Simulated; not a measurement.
# SrTeMgPtEuSn, r2SCAN +U: a self-consistent calculation at fixed positions

Program: an electronic-structure code (development build), plane waves with its own PAW datasets. The cell is a stack of two films. It was generated, and needn't be a real material.

## Input

Lengths are in Å, energies in eV and positions fractional. Keys for the starting density, mixing and convergence are left out.

```yaml
crystal:
  lattice:
    - [4.752735, 0.027928, 0.053507]
    - [2.400554, 4.156283, 0.00377]
    - [0.093949, -0.046599, 8.474358]
  atoms:
    - { symbol: Sr, position: [0.018043, 0.025823, 0.328815] }
    - { symbol: Te, position: [0.2796, 0.396969, 0.155926] }
    - { symbol: Mg, position: [0.761079, 0.293091, 0.63796] }
    - { symbol: Pt, position: [0.46431, 0.986008, 0.530327] }
    - { symbol: Eu, position: [0.122377, 0.680711, 0.768331] }
    - { symbol: Sn, position: [0.441855, 0.008211, 0.91341] }
kpoints:
  mp_grid: { grid: [5, 4, 2], shift: [0.0, 0.0, 0.0] }
magnetization:
  spin_polarized: true
scf:
  occupations: { method: methfessel_paxton, width: 0.2408 }
hamiltonian:
  pseudopotentials: { kind: paw }
  xc: r2scan
  hubbard:
    projectors: all-electron-ortho-atomic
    sites: [{ species: Eu, l: f, u_eff: 2.84 }]
basis:
  ecutwfc: 500
```

## Result

- Free energy: -39833.0704 eV per cell, -6638.8451 eV per atom (its zero depends on the PAW datasets)
- Energy extrapolated to zero smearing: -39833.0684 eV per cell
- Valence electrons: 85
- k-points at the start of the run: 22
- Spin: collinear
- Total spin moment of the cell: about 7.6 μB

Electrons near each atom are the smooth valence density's integral over a sphere (radii in Å: Sr 1.40, Te 1.40, Mg 1.40, Pt 1.40, Eu 1.40, Sn 1.40). The spheres may overlap, only waves up to 11 Å⁻¹ are summed, and the values aren't ionic charges. The spin moments are the program's own, from other spheres that don't overlap.

| Atom | Electrons | Spin moment, μB |
|---|---|---|
| Sr 1 | 8.20 | 0.01 |
| Te 2 | 14.30 | 0.01 |
| Mg 3 | 9.06 | 0.03 |
| Pt 4 | 16.99 | 0.00 |
| Eu 5 | 15.01 | 6.86 |
| Sn 6 | 12.38 | 0.07 |

Eigenvalues of the Hubbard occupation matrices (spin up; spin down):

- Eu 5 4f: 0.97 0.98 0.98 0.98 0.99 0.99 0.99; 0.00 0.00 0.00 0.00 0.00 0.00 0.00

Long-wave Fourier components of the smooth valence density, as its integral over the cell times exp(-iG·r), in electrons:

| h k l | d, Å | Re | Im |
|---|---|---|---|
| 0 0 1 | 8.472 | -5.74 | 12.5 |
| 0 0 2 | 4.236 | -3.72 | -6.86 |
| 1 1 0 | 4.143 | -10.5 | 10.3 |
| 0 1 0 | 4.142 | 13.4 | -4.13 |
| 1 0 0 | 4.101 | -9.58 | -19.4 |
| 1 1 1 | 3.743 | -4.95 | 12.1 |
| 0 1 -1 | 3.738 | -0.41 | -2.28 |
| 1 0 1 | 3.728 | -3.78 | -13.5 |
| 0 1 1 | 3.705 | -22.3 | 4.66 |
| 1 1 -1 | 3.701 | -5.64 | 8.98 |
| 1 0 -1 | 3.655 | 6.72 | -9.87 |
| 1 0 2 | 2.984 | -20.0 | 9.42 |
| 1 1 2 | 2.983 | -12.7 | -16.7 |
| 0 1 -2 | 2.978 | 30.9 | -19.0 |

This state isn't known to be the ground state.
